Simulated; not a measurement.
# MnIr3, r2SCAN +U: a self-consistent calculation at fixed positions

Program: an electronic-structure code (development build), plane waves with its own PAW datasets. The cell is a crystal's, with a point defect. It was generated, and needn't be a real material.

## Input

Lengths are in Å, energies in eV and positions fractional. Keys for the starting density, mixing and convergence are left out.

```yaml
crystal:
  lattice:
    - [3.767031, 0.037082, 0.011512]
    - [0.037082, 3.792537, 0.018041]
    - [0.011512, 0.018041, 3.784757]
  atoms:
    - { symbol: Mn, position: [0.006433, 0.459656, 0.513119], spin: 4.5 }
    - { symbol: Ir, position: [0.488958, 0.028708, 0.550072], spin: 1.0 }
    - { symbol: Ir, position: [0.51605, 0.498095, 0.985327], spin: 1.0 }
    - { symbol: Ir, position: [0.026697, 0.018692, 0.963988], spin: 1.0 }
kpoints:
  mp_grid: { grid: [5, 5, 5], shift: [0.0, 0.0, 0.0] }
magnetization:
  spin_polarized: true
scf:
  occupations: { method: gaussian, width: 0.2239 }
hamiltonian:
  pseudopotentials: { kind: paw }
  xc: r2scan
  hubbard:
    projectors: all-electron-ortho-atomic
    sites: [{ species: Mn, l: d, u_eff: 4.8 }]
basis:
  ecutwfc: 500
```

## Result

- Free energy: -39747.3644 eV per cell, -9936.8411 eV per atom (its zero depends on the PAW datasets)
- Energy extrapolated to zero smearing: -39747.3162 eV per cell
- Valence electrons: 66
- k-points at the start of the run: 63
- Spin: collinear
- Total spin moment of the cell: about 3.7 μB

Electrons near each atom are the smooth valence density's integral over a sphere (radii in Å: Mn 1.40, Ir 1.40). The spheres may overlap, only waves up to 11 Å⁻¹ are summed, and the values aren't ionic charges. The spin moments are the program's own, from other spheres that don't overlap.

| Atom | Electrons | Spin moment, μB |
|---|---|---|
| Mn 1 | 14.89 | 4.01 |
| Ir 2 | 16.59 | -0.14 |
| Ir 3 | 16.44 | -0.13 |
| Ir 4 | 16.55 | -0.13 |

Eigenvalues of the Hubbard occupation matrices (spin up; spin down):

- Mn 1 3d: 0.95 0.97 0.98 0.98 0.98; 0.09 0.10 0.12 0.13 0.14

Long-wave Fourier components of the smooth valence density, as its integral over the cell times exp(-iG·r), in electrons:

| h k l | d, Å | Re | Im |
|---|---|---|---|
| 0 1 0 | 3.792 | 0.40 | -6.68 |
| 0 0 1 | 3.785 | 0.61 | 8.51 |
| 1 0 0 | 3.766 | -0.40 | -2.10 |
| 1 1 0 | 2.699 | -0.86 | -4.39 |
| 0 1 1 | 2.691 | 1.70 | 5.93 |
| 1 0 1 | 2.678 | -0.99 | -0.37 |
| 0 1 -1 | 2.666 | -0.17 | -0.26 |
| 1 0 -1 | 2.662 | -1.95 | 1.20 |
| 1 -1 0 | 2.646 | -0.18 | -0.81 |
| 1 1 1 | 2.209 | 27.8 | -2.07 |
| 1 1 -1 | 2.186 | 26.6 | -0.73 |
| 1 -1 -1 | 2.171 | 26.2 | -1.33 |
| 1 -1 1 | 2.166 | 27.0 | -2.38 |
| 0 2 0 | 1.896 | 21.1 | 0.60 |

This state isn't known to be the ground state.
